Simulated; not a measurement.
# S4Cs2Fe2, PBE: a self-consistent calculation at fixed positions

Program: an electronic-structure code (development build), plane waves with its own PAW datasets. The cell matches entry 1534325 of the Crystallography Open Database, at 1.042 times its volume per atom.

## Input

Lengths are in Å, energies in eV and positions fractional. Keys for the starting density, mixing and convergence are left out.

```yaml
crystal:
  lattice:
    - [0.0, 0.0, 5.495253]
    - [7.228996, 0.0, 0.0]
    - [3.614498, 6.042751, -2.747627]
  atoms:
    - { symbol: S, position: [0.0, 0.244, 0.0] }
    - { symbol: S, position: [0.0, 0.756, 1.0] }
    - { symbol: Cs, position: [0.329, 0.671, 0.658] }
    - { symbol: Cs, position: [0.671, 0.329, 0.342] }
    - { symbol: Fe, position: [0.242, 0.0, 0.0] }
    - { symbol: Fe, position: [0.758, 0.0, 0.0] }
    - { symbol: S, position: [0.651, 0.849, 0.302] }
    - { symbol: S, position: [0.349, 0.151, 0.698] }
kpoints:
  mp_grid: { grid: [4, 3, 3], shift: [0.0, 0.0, 0.5] }
magnetization:
  spin_polarized: false
scf:
  occupations: { method: fermi_dirac }
  lower_state_search: "off"
hamiltonian:
  pseudopotentials: { kind: paw }
  xc: pbe
basis:
  ecutwfc: 420
```

## Result

- Free energy: -23916.3888 eV per cell, -2989.5486 eV per atom (its zero depends on the PAW datasets)
- Energy extrapolated to zero smearing: -23916.2375 eV per cell
- Valence electrons: 74
- k-points at the start of the run: 14
- Spin: not polarised

Electrons near each atom are the smooth valence density's integral over a sphere (radii in Å: S 1.32, Cs 1.40, Fe 1.40). The spheres may overlap, only waves up to 11 Å⁻¹ are summed, and the values aren't ionic charges.

| Atom | Electrons |
|---|---|
| S 1 | 5.34 |
| S 2 | 5.34 |
| Cs 3 | 6.68 |
| Cs 4 | 6.68 |
| Fe 5 | 15.90 |
| Fe 6 | 15.90 |
| S 7 | 5.28 |
| S 8 | 5.28 |

Long-wave Fourier components of the smooth valence density, as its integral over the cell times exp(-iG·r), in electrons:

| h k l | d, Å | Re | Im |
|---|---|---|---|
| 0 1 0 | 6.204 | 29.1 | 0.00 |
| 0 1 1 | 6.204 | 29.1 | 0.00 |
| 0 0 1 | 6.043 | 28.5 | 0.00 |
| 1 0 0 | 5.002 | -0.36 | 0.00 |
| 1 0 -1 | 5.002 | -0.36 | 0.00 |
| 1 1 0 | 4.375 | 3.65 | 0.00 |
| 1 -1 -1 | 4.375 | 3.65 | 0.00 |
| 0 2 1 | 3.615 | 33.0 | 0.00 |
| 1 1 1 | 3.544 | -0.68 | 0.00 |
| 1 1 -1 | 3.544 | -0.68 | 0.00 |
| 1 -1 -2 | 3.544 | -0.68 | 0.00 |
| 1 -1 0 | 3.544 | -0.68 | 0.00 |
| 0 1 2 | 3.519 | 26.4 | 0.00 |
| 0 1 -1 | 3.519 | 26.4 | 0.00 |

This state isn't known to be the ground state.
